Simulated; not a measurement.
# F6KCrCs2, r2SCAN: a self-consistent calculation at fixed positions

Program: an electronic-structure code (development build), plane waves with its own PAW datasets. The cell is a known structure type with other elements put in, at an estimated volume. It was generated, and needn't be a real material.

## Input

Lengths are in Å, energies in eV and positions fractional. Keys for the starting density, mixing and convergence are left out.

```yaml
crystal:
  lattice:
    - [0.0, 4.581657, 4.581657]
    - [4.581657, 0.0, 4.581657]
    - [4.581657, 4.581657, 0.0]
  atoms:
    - { symbol: F, position: [0.785, 0.215, 0.215] }
    - { symbol: F, position: [0.215, 0.785, 0.215] }
    - { symbol: F, position: [0.215, 0.785, 0.785] }
    - { symbol: F, position: [0.785, 0.215, 0.785] }
    - { symbol: F, position: [0.215, 0.215, 0.785] }
    - { symbol: F, position: [0.785, 0.785, 0.215] }
    - { symbol: K, position: [0.5, 0.5, 0.5] }
    - { symbol: Cr, position: [0.0, 0.0, 0.0], spin: 3.0 }
    - { symbol: Cs, position: [0.25, 0.25, 0.25] }
    - { symbol: Cs, position: [0.75, 0.75, 0.75] }
kpoints:
  mp_grid: { grid: [4, 4, 4], shift: [0.0, 0.0, 0.0] }
magnetization:
  spin_polarized: true
scf:
  occupations: { method: fermi_dirac }
hamiltonian:
  pseudopotentials: { kind: paw }
  xc: r2scan
basis:
  ecutwfc: 500
```

## Result

- Free energy: -21169.7525 eV per cell, -2116.9753 eV per atom (its zero depends on the PAW datasets)
- Energy extrapolated to zero smearing: -21169.7525 eV per cell
- Valence electrons: 83
- k-points at the start of the run: 8
- Spin: collinear
- Total spin moment of the cell: about 3.0 μB

Electrons near each atom are the smooth valence density's integral over a sphere (radii in Å: F 0.96, K 1.40, Cr 1.40, Cs 1.40). The spheres may overlap, only waves up to 11 Å⁻¹ are summed, and the values aren't ionic charges. The spin moments are the program's own, from other spheres that don't overlap.

| Atom | Electrons | Spin moment, μB |
|---|---|---|
| F 1 | 6.73 | 0.01 |
| F 2 | 6.73 | 0.01 |
| F 3 | 6.73 | 0.01 |
| F 4 | 6.73 | 0.01 |
| F 5 | 6.73 | 0.01 |
| F 6 | 6.73 | 0.01 |
| K 7 | 7.87 | 0.00 |
| Cr 8 | 13.74 | 2.46 |
| Cs 9 | 6.68 | 0.00 |
| Cs 10 | 6.68 | 0.00 |

Long-wave Fourier components of the smooth valence density, as its integral over the cell times exp(-iG·r), in electrons:

| h k l | d, Å | Re | Im |
|---|---|---|---|
| 0 0 1 | 5.290 | 13.3 | 0.00 |
| 0 1 0 | 5.290 | 13.3 | 0.00 |
| 1 0 0 | 5.290 | 13.3 | 0.00 |
| 1 1 1 | 5.290 | 13.3 | 0.00 |
| 0 1 1 | 4.582 | 21.3 | 0.00 |
| 1 0 1 | 4.582 | 21.3 | 0.00 |
| 1 1 0 | 4.582 | 21.3 | 0.00 |
| 0 1 -1 | 3.240 | 12.5 | 0.00 |
| 1 0 -1 | 3.240 | 12.5 | 0.00 |
| 1 1 2 | 3.240 | 12.5 | 0.00 |
| 1 -1 0 | 3.240 | 12.5 | 0.00 |
| 1 2 1 | 3.240 | 12.5 | 0.00 |
| 2 1 1 | 3.240 | 12.5 | 0.00 |
| 0 1 2 | 2.763 | 2.14 | 0.00 |

This state isn't known to be the ground state.
